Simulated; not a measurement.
# Y2Ni4, PBE: a self-consistent calculation at fixed positions

Program: an electronic-structure code (development build), plane waves with its own PAW datasets. The cell is a known structure type with other elements put in, at an estimated volume. It was generated, and needn't be a real material.

## Input

Lengths are in Å, energies in eV and positions fractional. Keys for the starting density, mixing and convergence are left out.

```yaml
crystal:
  lattice:
    - [0.0, 3.636961, 3.636961]
    - [3.636961, 0.0, 3.636961]
    - [3.636961, 3.636961, 0.0]
  atoms:
    - { symbol: "Y", position: [0.0, 0.0, 0.0] }
    - { symbol: "Y", position: [0.25, 0.25, 0.25] }
    - { symbol: Ni, position: [0.625, 0.625, 0.625] }
    - { symbol: Ni, position: [0.125, 0.625, 0.625] }
    - { symbol: Ni, position: [0.625, 0.625, 0.125] }
    - { symbol: Ni, position: [0.625, 0.125, 0.625] }
kpoints:
  mp_grid: { grid: [4, 4, 4], shift: [0.0, 0.0, 0.0] }
magnetization:
  spin_polarized: false
scf:
  occupations: { method: fermi_dirac, width: 0.0734 }
  lower_state_search: "off"
hamiltonian:
  pseudopotentials: { kind: paw }
  xc: pbe
basis:
  ecutwfc: 420
```

## Result

- Free energy: -31058.7916 eV per cell, -5176.4653 eV per atom (its zero depends on the PAW datasets)
- Energy extrapolated to zero smearing: -31058.7540 eV per cell
- Valence electrons: 94
- k-points at the start of the run: 8
- Spin: not polarised

Electrons near each atom are the smooth valence density's integral over a sphere (radii in Å: Y 1.40, Ni 1.38). The spheres may overlap, only waves up to 11 Å⁻¹ are summed, and the values aren't ionic charges.

| Atom | Electrons |
|---|---|
| Y 1 | 9.04 |
| Y 2 | 9.04 |
| Ni 3 | 17.68 |
| Ni 4 | 17.68 |
| Ni 5 | 17.68 |
| Ni 6 | 17.68 |

Long-wave Fourier components of the smooth valence density, as its integral over the cell times exp(-iG·r), in electrons:

| h k l | d, Å | Re | Im |
|---|---|---|---|
| 1 1 1 | 4.200 | -14.7 | -14.7 |
| 0 0 1 | 4.200 | -14.7 | 14.7 |
| 0 1 0 | 4.200 | -14.7 | 14.7 |
| 1 0 0 | 4.200 | -14.7 | 14.7 |
| 1 1 2 | 2.572 | 8.57 | 0.00 |
| 1 2 1 | 2.572 | 8.57 | 0.00 |
| 1 -1 0 | 2.572 | 8.57 | 0.00 |
| 2 1 1 | 2.572 | 8.57 | 0.00 |
| 0 1 -1 | 2.572 | 8.57 | 0.00 |
| 1 0 -1 | 2.572 | 8.57 | 0.00 |
| 0 1 2 | 2.193 | 19.3 | 19.3 |
| 0 2 1 | 2.193 | 19.3 | 19.3 |
| 1 0 2 | 2.193 | 19.3 | 19.3 |
| 1 1 -1 | 2.193 | 19.3 | -19.3 |

This state isn't known to be the ground state.
